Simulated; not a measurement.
# P2Ni2Y, a composed functional +U: a self-consistent calculation at fixed positions

Program: an electronic-structure code (development build), plane waves with its own PAW datasets. The cell matches entry 1538586 of the Crystallography Open Database, at 0.981 times its volume per atom.

## Input

Lengths are in Å, energies in eV and positions fractional. Keys for the starting density, mixing and convergence are left out.

```yaml
crystal:
  lattice:
    - [0.0, 3.833951, 0.0]
    - [3.833951, 0.0, 0.0]
    - [1.916975, 1.916975, -4.635712]
  atoms:
    - { symbol: P, position: [0.375, 0.375, 0.25] }
    - { symbol: P, position: [0.625, 0.625, 0.75] }
    - { symbol: Ni, position: [0.75, 0.25, 0.5] }
    - { symbol: Ni, position: [0.25, 0.75, 0.5] }
    - { symbol: "Y", position: [0.0, 0.0, 0.0] }
kpoints:
  mp_grid: { grid: [5, 5, 4], shift: [0.5, 0.5, 0.5] }
magnetization:
  spin_polarized: false
scf:
  occupations: { method: cold, width: 0.0659 }
  lower_state_search: "off"
hamiltonian:
  pseudopotentials: { kind: paw }
  xc: { exchange: b88, correlation: lyp }
  hubbard:
    projectors: all-electron-ortho-atomic
    sites: [{ species: Ni, l: d, u_eff: 5.79 }]
basis:
  ecutwfc: 420
```

## Result

- Free energy: -17076.2715 eV per cell, -3415.2543 eV per atom (its zero depends on the PAW datasets)
- Energy extrapolated to zero smearing: -17076.2715 eV per cell
- Valence electrons: 57
- k-points at the start of the run: 30
- Spin: not polarised

Electrons near each atom are the smooth valence density's integral over a sphere (radii in Å: P 1.39, Ni 1.38, Y 1.40). The spheres may overlap, only waves up to 11 Å⁻¹ are summed, and the values aren't ionic charges.

| Atom | Electrons |
|---|---|
| P 1 | 5.13 |
| P 2 | 5.13 |
| Ni 3 | 18.44 |
| Ni 4 | 18.44 |
| Y 5 | 9.03 |

Eigenvalues of the Hubbard occupation matrices (for one spin):

- Ni 3 3d: 0.89 0.90 0.90 0.93 0.95
- Ni 4 3d: 0.89 0.90 0.90 0.93 0.95

Long-wave Fourier components of the smooth valence density, as its integral over the cell times exp(-iG·r), in electrons:

| h k l | d, Å | Re | Im |
|---|---|---|---|
| 0 0 1 | 4.636 | -24.1 | 0.00 |
| 0 1 0 | 3.543 | 2.83 | 0.00 |
| 0 1 1 | 3.543 | 2.83 | 0.00 |
| 1 0 0 | 3.543 | 2.83 | 0.00 |
| 1 0 1 | 3.543 | 2.83 | 0.00 |
| 1 1 1 | 2.711 | -18.7 | 0.00 |
| 1 -1 0 | 2.711 | -18.7 | 0.00 |
| 0 1 2 | 2.406 | 5.27 | 0.00 |
| 1 0 2 | 2.406 | 5.27 | 0.00 |
| 0 1 -1 | 2.406 | 5.27 | 0.00 |
| 1 0 -1 | 2.406 | 5.27 | 0.00 |
| 1 1 2 | 2.340 | 27.6 | 0.00 |
| 1 1 0 | 2.340 | 27.6 | 0.00 |
| 1 -1 1 | 2.340 | 27.6 | 0.00 |

This state isn't known to be the ground state.
